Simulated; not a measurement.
# Ag5Sr, a composed functional: a self-consistent calculation at fixed positions

Program: an electronic-structure code (development build), plane waves with its own PAW datasets. The cell is strained, with displaced atoms. It was generated, and needn't be a real material.

## Input

Lengths are in Å, energies in eV and positions fractional. Keys for the starting density, mixing and convergence are left out.

```yaml
crystal:
  lattice:
    - [2.826465, 4.951121, -0.080282]
    - [-2.823794, 4.949579, -0.084534]
    - [0.003461, -0.07745, 4.561326]
  atoms:
    - { symbol: Ag, position: [0.334606, 0.343793, 0.988731] }
    - { symbol: Ag, position: [0.677533, 0.673709, 0.000766] }
    - { symbol: Ag, position: [0.495757, 0.495871, 0.503757] }
    - { symbol: Ag, position: [0.502761, 0.995578, 0.501247] }
    - { symbol: Ag, position: [0.994252, 0.490149, 0.503273] }
    - { symbol: Sr, position: [0.003212, 0.016437, 0.996315] }
kpoints:
  mp_grid: { grid: [2, 2, 3], shift: [0, 0, 0] }
magnetization:
  spin_polarized: false
scf:
  occupations: { method: gaussian, width: 0.116 }
hamiltonian:
  pseudopotentials: { kind: paw }
  xc:
    exchange: pbe
    correlation: pbe
    exx: { coeff: 0.197, omega: 0.197 }
basis:
  ecutwfc: 420
```

## Result

The hybrid ran on the mesh above. Its free energy and density were then corrected to a 4×4×4 mesh, by adding the change that a PBE run showed between the two meshes.

- Free energy: -41512.6733 eV per cell, -6918.7789 eV per atom (its zero depends on the PAW datasets)
- Valence electrons: 105
- k-points at the start of the run: 8
- Spin: not polarised

Electrons near each atom are the smooth valence density's integral over a sphere (radii in Å: Ag 1.40, Sr 1.40). The spheres may overlap, only waves up to 11 Å⁻¹ are summed, and the values aren't ionic charges.

| Atom | Electrons |
|---|---|
| Ag 1 | 18.15 |
| Ag 2 | 18.15 |
| Ag 3 | 18.13 |
| Ag 4 | 18.15 |
| Ag 5 | 18.16 |
| Sr 6 | 7.98 |

Long-wave Fourier components of the smooth valence density, as its integral over the cell times exp(-iG·r), in electrons:

| h k l | d, Å | Re | Im |
|---|---|---|---|
| 1 1 0 | 4.948 | -25.8 | -0.22 |
| 1 0 0 | 4.908 | -24.4 | 0.88 |
| 0 1 0 | 4.906 | -25.6 | -0.80 |
| 0 0 1 | 4.559 | -9.08 | 2.02 |
| 1 1 -1 | 3.411 | 5.70 | 1.75 |
| 0 1 -1 | 3.370 | 4.03 | 1.97 |
| 1 0 -1 | 3.366 | 5.06 | 0.55 |
| 1 0 1 | 3.315 | 6.76 | -0.43 |
| 0 1 1 | 3.310 | 5.74 | 0.20 |
| 1 1 1 | 3.298 | 3.77 | 1.08 |
| 2 1 0 | 2.850 | 16.3 | -6.46 |
| 1 2 0 | 2.848 | 15.9 | -4.03 |
| 1 -1 0 | 2.825 | 16.3 | 1.62 |
| 2 2 0 | 2.474 | 25.5 | 4.43 |

This state isn't known to be the ground state.
